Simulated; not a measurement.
# Tl2S4In2, r2SCAN: a self-consistent calculation at fixed positions

Program: an electronic-structure code (development build), plane waves with its own PAW datasets. The cell is a slab in vacuum. It was generated, and needn't be a real material.

## Input

Lengths are in Å, energies in eV and positions fractional. Keys for the starting density, mixing and convergence are left out.

```yaml
crystal:
  lattice:
    - [3.901816, 0.0, 0.0]
    - [-1.949503, -3.221634, 0.0]
    - [0.0, 0.0, 29.62270311]
  atoms:
    - { symbol: Tl, position: [0.76918, 0.263139, 0.28694208] }
    - { symbol: S, position: [0.91442, 0.966346, 0.71305792] }
    - { symbol: S, position: [0.008556, 0.951197, 0.37602101] }
    - { symbol: S, position: [0.623109, 0.202446, 0.62468851] }
    - { symbol: S, position: [0.655242, 0.301845, 0.45656053] }
    - { symbol: Tl, position: [0.989449, 0.012969, 0.54244581] }
    - { symbol: In, position: [0.250202, 0.664853, 0.66693259] }
    - { symbol: In, position: [0.293812, 0.502598, 0.41199144] }
kpoints:
  mp_grid: { grid: [5, 6, 1], shift: [0.5, 0.0, 0.0] }
magnetization:
  spin_polarized: false
scf:
  occupations: { method: fermi_dirac }
  lower_state_search: "off"
hamiltonian:
  pseudopotentials: { kind: paw }
  xc: r2scan
efield:
  axis: 3
  dipole_correction: true
basis:
  ecutwfc: 500
```

## Result

- Free energy: -37765.0245 eV per cell, -4720.6281 eV per atom (its zero depends on the PAW datasets)
- Energy extrapolated to zero smearing: -37764.9543 eV per cell
- Valence electrons: 76
- k-points at the start of the run: 16
- Spin: not polarised

Electrons near each atom are the smooth valence density's integral over a sphere (radii in Å: Tl 1.40, S 1.32, In 1.40). The spheres may overlap, only waves up to 11 Å⁻¹ are summed, and the values aren't ionic charges.

| Atom | Electrons |
|---|---|
| Tl 1 | 11.14 |
| S 2 | 5.25 |
| S 3 | 5.67 |
| S 4 | 5.55 |
| S 5 | 5.45 |
| Tl 6 | 11.15 |
| In 7 | 11.70 |
| In 8 | 11.90 |

Long-wave Fourier components of the smooth valence density, as the integral over the cell of the density times exp(-iG·r), in electrons:

| h k l | d, Å | Re | Im |
|---|---|---|---|
| 0 0 1 | 29.623 | -48.4 | -0.52 |
| 0 0 2 | 14.811 | -1.24 | 0.10 |
| 0 0 3 | 9.874 | 20.1 | -2.71 |
| 0 0 4 | 7.406 | -5.20 | 9.14 |
| 0 0 5 | 5.925 | -6.15 | -10.3 |
| 0 0 6 | 4.937 | -3.23 | -1.78 |
| 0 0 7 | 4.232 | 14.0 | 19.3 |
| 0 0 8 | 3.703 | -9.67 | -24.9 |
| 1 0 0 | 3.338 | 8.12 | -1.69 |
| 1 -1 0 | 3.337 | -3.74 | 9.32 |
| 1 0 1 | 3.317 | 2.41 | 5.72 |
| 1 0 -1 | 3.317 | -12.8 | 2.66 |
| 1 -1 1 | 3.316 | -3.69 | -4.27 |
| 1 -1 -1 | 3.316 | -1.99 | -7.46 |

This state isn't known to be the ground state.
